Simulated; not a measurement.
# H9Rb3Mg3, r2SCAN: a self-consistent calculation at fixed positions

Program: an electronic-structure code (development build), plane waves with its own PAW datasets. The cell is a known structure type with other elements put in, at an estimated volume. It was generated, and needn't be a real material.

## Input

Lengths are in Å, energies in eV and positions fractional. Keys for the starting density, mixing and convergence are left out.

```yaml
crystal:
  lattice:
    - [3.06109, 5.301961, 0.0]
    - [-3.06109, 5.301961, 0.0]
    - [-3.06109, 1.767317, 7.302647]
  atoms:
    - { symbol: H, position: [0.6976, 0.0188, 0.6788] }
    - { symbol: H, position: [0.2836, 0.0188, 0.6788] }
    - { symbol: H, position: [0.6976, 0.6048, 0.6788] }
    - { symbol: H, position: [0.7164, 0.9812, 0.3212] }
    - { symbol: H, position: [0.3024, 0.9812, 0.3212] }
    - { symbol: H, position: [0.3024, 0.3952, 0.3212] }
    - { symbol: H, position: [0.5, 0.5, 0.0] }
    - { symbol: H, position: [0.0, 0.5, 0.0] }
    - { symbol: H, position: [0.5, 0.0, 0.0] }
    - { symbol: Rb, position: [0.0, 0.0, 0.0] }
    - { symbol: Rb, position: [0.2111, 0.5778, 0.6333] }
    - { symbol: Rb, position: [0.7889, 0.4222, 0.3667] }
    - { symbol: Mg, position: [0.5, 0.0, 0.5] }
    - { symbol: Mg, position: [0.376, 0.248, 0.128] }
    - { symbol: Mg, position: [0.624, 0.752, 0.872] }
kpoints:
  mp_grid: { grid: [4, 4, 3], shift: [0.0, 0.0, 0.5] }
magnetization:
  spin_polarized: false
scf:
  occupations: { method: gaussian, width: 0.2031 }
  lower_state_search: "off"
hamiltonian:
  pseudopotentials: { kind: paw }
  xc: r2scan
basis:
  ecutwfc: 500
```

## Result

- Free energy: -15761.5977 eV per cell, -1050.7732 eV per atom (its zero depends on the PAW datasets)
- Energy extrapolated to zero smearing: -15761.5977 eV per cell
- Valence electrons: 66
- k-points at the start of the run: 17
- Spin: not polarised

Electrons near each atom are the smooth valence density's integral over a sphere (radii in Å: H 0.66, Rb 1.40, Mg 1.40). The spheres may overlap, only waves up to 11 Å⁻¹ are summed, and the values aren't ionic charges.

| Atom | Electrons |
|---|---|
| H 1 | 0.67 |
| H 2 | 0.67 |
| H 3 | 0.67 |
| H 4 | 0.67 |
| H 5 | 0.67 |
| H 6 | 0.67 |
| H 7 | 0.66 |
| H 8 | 0.66 |
| H 9 | 0.66 |
| Rb 10 | 7.46 |
| Rb 11 | 7.46 |
| Rb 12 | 7.46 |
| Mg 13 | 9.17 |
| Mg 14 | 8.98 |
| Mg 15 | 8.98 |

Long-wave Fourier components of the smooth valence density, as the integral over the cell of the density times exp(-iG·r), in electrons:

| h k l | d, Å | Re | Im |
|---|---|---|---|
| 0 0 1 | 7.303 | 1.29 | 0.00 |
| 0 1 1 | 5.153 | -13.6 | 0.00 |
| 1 0 0 | 5.153 | -13.6 | 0.00 |
| 1 1 0 | 5.153 | -13.6 | 0.00 |
| 0 1 0 | 4.772 | 5.20 | 0.00 |
| 1 0 -1 | 4.772 | 5.20 | 0.00 |
| 1 1 1 | 4.772 | 5.20 | 0.00 |
| 0 1 2 | 3.809 | 1.86 | 0.00 |
| 1 0 1 | 3.809 | 1.86 | 0.00 |
| 1 1 -1 | 3.809 | 1.86 | 0.00 |
| 0 0 2 | 3.651 | 10.3 | 0.00 |
| 0 1 -1 | 3.377 | 16.0 | 0.00 |
| 1 0 -2 | 3.377 | 16.0 | 0.00 |
| 1 1 2 | 3.377 | 16.0 | 0.00 |

This state isn't known to be the ground state.
